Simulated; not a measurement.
# Ce6Ga8F2, PBE: a self-consistent calculation at fixed positions

Program: an electronic-structure code (development build), plane waves with its own PAW datasets. The cell is a known structure type with other elements put in, then strained and with its atoms displaced. It was generated, and needn't be a real material.

## Input

Lengths are in Å, energies in eV and positions fractional. Keys for the starting density, mixing and convergence are left out.

```yaml
crystal:
  lattice:
    - [-4.110261, 3.938837, 5.448659]
    - [3.854701, -3.98873, 5.300076]
    - [4.038184, 3.916653, -5.484704]
  atoms:
    - { symbol: Ce, position: [0.277983, 0.267145, 0.021594] }
    - { symbol: Ce, position: [0.731903, 0.733093, 0.984145] }
    - { symbol: Ce, position: [0.6614, 0.811727, 0.47141] }
    - { symbol: Ce, position: [0.858582, 0.352339, 0.187345] }
    - { symbol: Ce, position: [0.337769, 0.19228, 0.486916] }
    - { symbol: Ce, position: [0.166889, 0.671812, 0.844159] }
    - { symbol: Ga, position: [0.344116, 0.561595, 0.48837] }
    - { symbol: Ga, position: [0.549179, 0.042561, 0.214819] }
    - { symbol: Ga, position: [0.051026, 0.865595, 0.513799] }
    - { symbol: Ga, position: [0.820531, 0.368787, 0.834086] }
    - { symbol: Ga, position: [0.176729, 0.666819, 0.22591] }
    - { symbol: Ga, position: [0.975198, 0.158246, 0.500949] }
    - { symbol: Ga, position: [0.427979, 0.936841, 0.791454] }
    - { symbol: Ga, position: [0.686056, 0.466901, 0.546983] }
    - { symbol: F, position: [0.023152, 0.020166, 0.010749] }
    - { symbol: F, position: [0.51293, 0.501675, 0.010287] }
kpoints:
  mp_grid: { grid: [3, 3, 3], shift: [0.0, 0.5, 0.0] }
magnetization:
  spin_polarized: false
scf:
  occupations: { method: fermi_dirac }
  lower_state_search: "off"
hamiltonian:
  pseudopotentials: { kind: paw }
  xc: pbe
basis:
  ecutwfc: 420
```

## Result

- Free energy: -71343.9773 eV per cell, -4458.9986 eV per atom (its zero depends on the PAW datasets)
- Energy extrapolated to zero smearing: -71343.3353 eV per cell
- Valence electrons: 190
- k-points at the start of the run: 14
- Spin: not polarised

Electrons near each atom are the smooth valence density's integral over a sphere (radii in Å: Ce 1.40, Ga 1.40, F 0.96). The spheres may overlap, only waves up to 11 Å⁻¹ are summed, and the values aren't ionic charges.

| Atom | Electrons |
|---|---|
| Ce 1 | 9.40 |
| Ce 2 | 9.45 |
| Ce 3 | 9.33 |
| Ce 4 | 9.37 |
| Ce 5 | 9.36 |
| Ce 6 | 9.35 |
| Ga 7 | 12.46 |
| Ga 8 | 12.22 |
| Ga 9 | 12.34 |
| Ga 10 | 12.35 |
| Ga 11 | 12.31 |
| Ga 12 | 12.20 |
| Ga 13 | 12.29 |
| Ga 14 | 12.34 |
| F 15 | 6.64 |
| F 16 | 6.66 |

Long-wave Fourier components of the smooth valence density, as its integral over the cell times exp(-iG·r), in electrons:

| h k l | d, Å | Re | Im |
|---|---|---|---|
| 1 0 -1 | 6.504 | 0.98 | 2.71 |
| 0 1 -1 | 6.370 | -0.65 | 0.81 |
| 1 0 0 | 6.310 | -1.91 | -3.52 |
| 0 1 0 | 6.217 | -5.08 | 3.86 |
| 1 -1 0 | 5.617 | -8.29 | -3.90 |
| 0 0 1 | 5.514 | -11.3 | -2.26 |
| 1 1 -1 | 5.370 | -40.4 | -5.62 |
| 1 -1 -1 | 3.943 | -22.7 | -4.10 |
| 2 0 -1 | 3.934 | 9.22 | 5.37 |
| 1 -1 1 | 3.927 | -3.35 | -1.74 |
| 1 1 -2 | 3.926 | 16.3 | -0.88 |
| 0 2 -1 | 3.831 | 18.9 | 0.41 |
| 1 1 0 | 3.772 | 15.7 | -10.7 |
| 2 -1 -1 | 3.410 | -8.13 | -6.04 |

This state isn't known to be the ground state.
